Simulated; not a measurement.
# Cd2Se2, a composed functional: a self-consistent calculation at fixed positions

Program: an electronic-structure code (development build), plane waves with its own PAW datasets. The cell is strained, with displaced atoms. It was generated, and needn't be a real material.

## Input

Lengths are in Å, energies in eV and positions fractional. Keys for the starting density, mixing and convergence are left out.

```yaml
crystal:
  lattice:
    - [4.3483, -0.030859, 0.004726]
    - [-2.200875, 3.859389, 0.044309]
    - [0.007715, 0.087981, 7.03445]
  atoms:
    - { symbol: Cd, position: [0.279965, 0.641864, 0.022334] }
    - { symbol: Cd, position: [0.6516, 0.277839, 0.539455] }
    - { symbol: Se, position: [0.346959, 0.696029, 0.406253] }
    - { symbol: Se, position: [0.68717, 0.381648, 0.879942] }
kpoints:
  mp_grid: { grid: [3, 3, 2], shift: [0, 0, 0] }
magnetization:
  spin_polarized: false
scf:
  occupations: { method: gaussian, width: 0.0296 }
hamiltonian:
  pseudopotentials: { kind: paw }
  xc:
    exchange: pbe
    correlation: pbe
    exx: { coeff: 0.279, omega: 0.276 }
basis:
  ecutwfc: 420
```

## Result

The hybrid ran on the mesh above. Its free energy and density were then corrected to a 5×5×3 mesh, by adding the change that a PBE run showed between the two meshes.

- Free energy: -27460.8721 eV per cell, -6865.2180 eV per atom (its zero depends on the PAW datasets)
- Valence electrons: 72
- k-points at the start of the run: 10
- Spin: not polarised

Electrons near each atom are the smooth valence density's integral over a sphere (radii in Å: Cd 1.40, Se 1.40). The spheres may overlap, only waves up to 11 Å⁻¹ are summed, and the values aren't ionic charges.

| Atom | Electrons |
|---|---|
| Cd 1 | 18.67 |
| Cd 2 | 18.80 |
| Se 3 | 15.10 |
| Se 4 | 15.18 |

Long-wave Fourier components of the smooth valence density, as its integral over the cell times exp(-iG·r), in electrons:

| h k l | d, Å | Re | Im |
|---|---|---|---|
| 0 0 1 | 7.033 | -1.17 | 3.83 |
| 0 1 0 | 3.843 | -25.7 | 0.20 |
| 1 -1 0 | 3.807 | -32.2 | -0.85 |
| 1 0 0 | 3.762 | -23.6 | -1.24 |
| 0 0 2 | 3.516 | 32.5 | 12.0 |
| 0 1 1 | 3.408 | 7.10 | 6.81 |
| 1 -1 -1 | 3.362 | -13.5 | 5.05 |
| 0 1 -1 | 3.338 | -26.1 | 12.9 |
| 1 0 1 | 3.337 | -9.86 | -10.5 |
| 1 -1 1 | 3.334 | 20.1 | 4.76 |
| 1 0 -1 | 3.298 | 25.0 | -8.42 |
| 0 1 2 | 2.627 | -16.0 | -5.47 |
| 1 -1 -2 | 2.596 | -17.7 | 6.17 |
| 1 0 2 | 2.587 | -10.9 | -10.2 |

This state isn't known to be the ground state.
